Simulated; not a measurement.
# Cd2Sb2Ca, HSE06 with spin-orbit coupling: a self-consistent calculation at fixed positions

Program: an electronic-structure code (development build), plane waves with its own PAW datasets. The cell matches entry 7221360 of the Crystallography Open Database, at 1.014 times its volume per atom.

## Input

Lengths are in Å, energies in eV and positions fractional. Keys for the starting density, mixing and convergence are left out.

```yaml
crystal:
  lattice:
    - [2.33498, 4.044302, 0.0]
    - [-2.33498, 4.044302, 0.0]
    - [0.0, 0.0, 7.631251]
  atoms:
    - { symbol: Cd, position: [0.3333, 0.3334, 0.6297] }
    - { symbol: Cd, position: [0.6667, 0.6666, 0.3703] }
    - { symbol: Sb, position: [0.3333, 0.3334, 0.2387] }
    - { symbol: Sb, position: [0.6667, 0.6666, 0.7613] }
    - { symbol: Ca, position: [0.0, 0.0, 0.0] }
kpoints:
  mp_grid: { grid: [3, 3, 1], shift: [0, 0, 0] }
magnetization:
  noncollinear: true
  spin_orbit: true
scf:
  occupations: { method: gaussian, width: 0.0436 }
hamiltonian:
  pseudopotentials: { kind: paw_fr }
  xc: hse06
basis:
  ecutwfc: 420
```

## Result

The hybrid ran on the mesh above. Its free energy and density were then corrected to a 5×5×3 mesh, by adding the change that a PBE run showed between the two meshes.

- Free energy: -31308.1974 eV per cell, -6261.6395 eV per atom (its zero depends on the PAW datasets)
- Valence electrons: 80
- k-points at the start of the run: 4
- Spin: spinor wavefunctions, with every site's spin moment under 0.01 μB

Electrons near each atom are the smooth valence density's integral over a sphere (radii in Å: Cd 1.40, Sb 1.40, Ca 1.40). The spheres may overlap, only waves up to 11 Å⁻¹ are summed, and the values aren't ionic charges.

| Atom | Electrons |
|---|---|
| Cd 1 | 18.69 |
| Cd 2 | 18.69 |
| Sb 3 | 13.24 |
| Sb 4 | 13.24 |
| Ca 5 | 8.33 |

Long-wave Fourier components of the smooth valence density, as its integral over the cell times exp(-iG·r), in electrons:

| h k l | d, Å | Re | Im |
|---|---|---|---|
| 0 0 1 | 7.631 | -14.8 | 0.00 |
| 0 1 0 | 4.044 | -20.0 | 0.00 |
| 1 0 0 | 4.044 | -20.0 | 0.00 |
| 1 1 0 | 4.044 | -20.0 | 0.00 |
| 0 0 2 | 3.816 | -16.3 | 0.00 |
| 0 1 1 | 3.574 | 17.0 | 0.00 |
| 0 1 -1 | 3.574 | 14.6 | 0.00 |
| 1 0 1 | 3.574 | 16.9 | 0.00 |
| 1 0 -1 | 3.574 | 14.6 | 0.00 |
| 1 1 1 | 3.574 | 14.6 | 0.00 |
| 1 1 -1 | 3.574 | 16.9 | 0.00 |
| 0 1 2 | 2.775 | -9.86 | 0.00 |
| 0 1 -2 | 2.775 | 38.2 | 0.00 |
| 1 0 2 | 2.775 | -9.89 | 0.00 |

This state isn't known to be the ground state.
